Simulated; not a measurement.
# ZrP2Ni2, r2SCAN: a self-consistent calculation at fixed positions

Program: an electronic-structure code (development build), plane waves with its own PAW datasets. The cell is a crystal's, with a point defect. It was generated, and needn't be a real material.

## Input

Lengths are in Å, energies in eV and positions fractional. Keys for the starting density, mixing and convergence are left out.

```yaml
crystal:
  lattice:
    - [-0.049062, 3.883032, -0.0492]
    - [3.848427, -0.049062, 0.031824]
    - [1.860782, 1.977125, -4.865678]
  atoms:
    - { symbol: Zr, position: [0.020494, 0.008404, 0.989344] }
    - { symbol: P, position: [0.345726, 0.415094, 0.228249] }
    - { symbol: P, position: [0.605886, 0.639508, 0.751021] }
    - { symbol: Ni, position: [0.786356, 0.200573, 0.495321] }
    - { symbol: Ni, position: [0.324817, 0.741102, 0.487023] }
kpoints:
  mp_grid: { grid: [5, 5, 4], shift: [0.5, 0.5, 0.0] }
magnetization:
  spin_polarized: false
scf:
  occupations: { method: fermi_dirac, width: 0.0118 }
  lower_state_search: "off"
hamiltonian:
  pseudopotentials: { kind: paw }
  xc: r2scan
basis:
  ecutwfc: 500
```

## Result

- Free energy: -17407.3517 eV per cell, -3481.4703 eV per atom (its zero depends on the PAW datasets)
- Energy extrapolated to zero smearing: -17407.3512 eV per cell
- Valence electrons: 58
- k-points at the start of the run: 51
- Spin: not polarised

Electrons near each atom are the smooth valence density's integral over a sphere (radii in Å: Zr 1.40, P 1.39, Ni 1.38). The spheres may overlap, only waves up to 11 Å⁻¹ are summed, and the values aren't ionic charges.

| Atom | Electrons |
|---|---|
| Zr 1 | 9.88 |
| P 2 | 5.12 |
| P 3 | 5.24 |
| Ni 4 | 18.21 |
| Ni 5 | 18.16 |

Long-wave Fourier components of the smooth valence density, as its integral over the cell times exp(-iG·r), in electrons:

| h k l | d, Å | Re | Im |
|---|---|---|---|
| 0 0 1 | 4.855 | -22.8 | -1.16 |
| 1 0 1 | 3.635 | 6.06 | -2.12 |
| 0 1 0 | 3.596 | 7.09 | 0.96 |
| 1 0 0 | 3.574 | 0.36 | -0.20 |
| 0 1 1 | 3.558 | 0.75 | -0.24 |
| 1 -1 0 | 2.767 | -14.6 | 14.0 |
| 1 1 1 | 2.699 | -17.3 | 2.34 |
| 1 0 2 | 2.517 | 4.16 | 0.76 |
| 0 1 -1 | 2.496 | 2.00 | -1.32 |
| 0 1 2 | 2.458 | 7.54 | 0.85 |
| 1 0 -1 | 2.456 | 9.00 | -2.17 |
| 1 -1 1 | 2.435 | 26.3 | -11.2 |
| 0 0 2 | 2.428 | 26.4 | 3.00 |
| 1 -1 -1 | 2.375 | 23.9 | -14.0 |

This state isn't known to be the ground state.
